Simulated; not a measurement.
# Fe2Y3O5Cl2, LDA: a self-consistent calculation at fixed positions

Program: an electronic-structure code (development build), plane waves with its own PAW datasets. The cell is a known structure type with other elements put in, at an estimated volume. It was generated, and needn't be a real material.

## Input

Lengths are in Å, energies in eV and positions fractional. Keys for the starting density, mixing and convergence are left out.

```yaml
crystal:
  lattice:
    - [0.0, 3.86369129, 0.0]
    - [3.86369129, 0.0, 0.0]
    - [1.93184615, 1.93184615, -11.62012188]
  atoms:
    - { symbol: Fe, position: [0.42101, 0.42101, 0.15798] }
    - { symbol: Fe, position: [0.57899, 0.57899, 0.84202] }
    - { symbol: "Y", position: [0.0, 0.0, 0.0] }
    - { symbol: O, position: [0.5, 0.5, 0.0] }
    - { symbol: Cl, position: [0.29498, 0.29498, 0.41004] }
    - { symbol: Cl, position: [0.70502, 0.70502, 0.58996] }
    - { symbol: O, position: [0.0901, 0.5901, 0.8198] }
    - { symbol: O, position: [0.5901, 0.0901, 0.8198] }
    - { symbol: O, position: [0.9099, 0.4099, 0.1802] }
    - { symbol: O, position: [0.4099, 0.9099, 0.1802] }
    - { symbol: "Y", position: [0.15742, 0.15742, 0.68516] }
    - { symbol: "Y", position: [0.84258, 0.84258, 0.31484] }
kpoints:
  mp_grid: { grid: [5, 5, 2], shift: [0.0, 0.0, 0.5] }
magnetization:
  spin_polarized: false
scf:
  occupations: { method: fermi_dirac }
  lower_state_search: "off"
hamiltonian:
  pseudopotentials: { kind: paw }
  xc: lda
basis:
  ecutwfc: 420
```

## Result

- Free energy: -24952.2430 eV per cell, -2079.3536 eV per atom (its zero depends on the PAW datasets)
- Energy extrapolated to zero smearing: -24952.0665 eV per cell
- Valence electrons: 109
- k-points at the start of the run: 15
- Spin: not polarised

Electrons near each atom are the smooth valence density's integral over a sphere (radii in Å: Fe 1.40, Y 1.40, O 0.95, Cl 1.28). The spheres may overlap, only waves up to 11 Å⁻¹ are summed, and the values aren't ionic charges.

| Atom | Electrons |
|---|---|
| Fe 1 | 16.78 |
| Fe 2 | 16.78 |
| Y 3 | 8.62 |
| O 4 | 5.68 |
| Cl 5 | 6.22 |
| Cl 6 | 6.22 |
| O 7 | 5.64 |
| O 8 | 5.64 |
| O 9 | 5.64 |
| O 10 | 5.64 |
| Y 11 | 8.81 |
| Y 12 | 8.81 |

Long-wave Fourier components of the smooth valence density, as its integral over the cell times exp(-iG·r), in electrons:

| h k l | d, Å | Re | Im |
|---|---|---|---|
| 0 0 1 | 11.620 | 23.9 | 0.00 |
| 0 0 2 | 5.810 | -18.8 | 0.00 |
| 0 0 3 | 3.873 | -19.7 | 0.00 |
| 0 1 0 | 3.811 | -16.3 | 0.00 |
| 0 1 1 | 3.811 | -16.3 | 0.00 |
| 1 0 0 | 3.811 | -16.3 | 0.00 |
| 1 0 1 | 3.811 | -16.3 | 0.00 |
| 0 1 -1 | 3.458 | -6.53 | 0.00 |
| 1 0 -1 | 3.458 | -6.53 | 0.00 |
| 0 1 2 | 3.458 | -6.53 | 0.00 |
| 1 0 2 | 3.458 | -6.53 | 0.00 |
| 0 1 3 | 2.971 | 14.2 | 0.00 |
| 0 1 -2 | 2.971 | 14.2 | 0.00 |
| 1 0 3 | 2.971 | 14.2 | 0.00 |

This state isn't known to be the ground state.
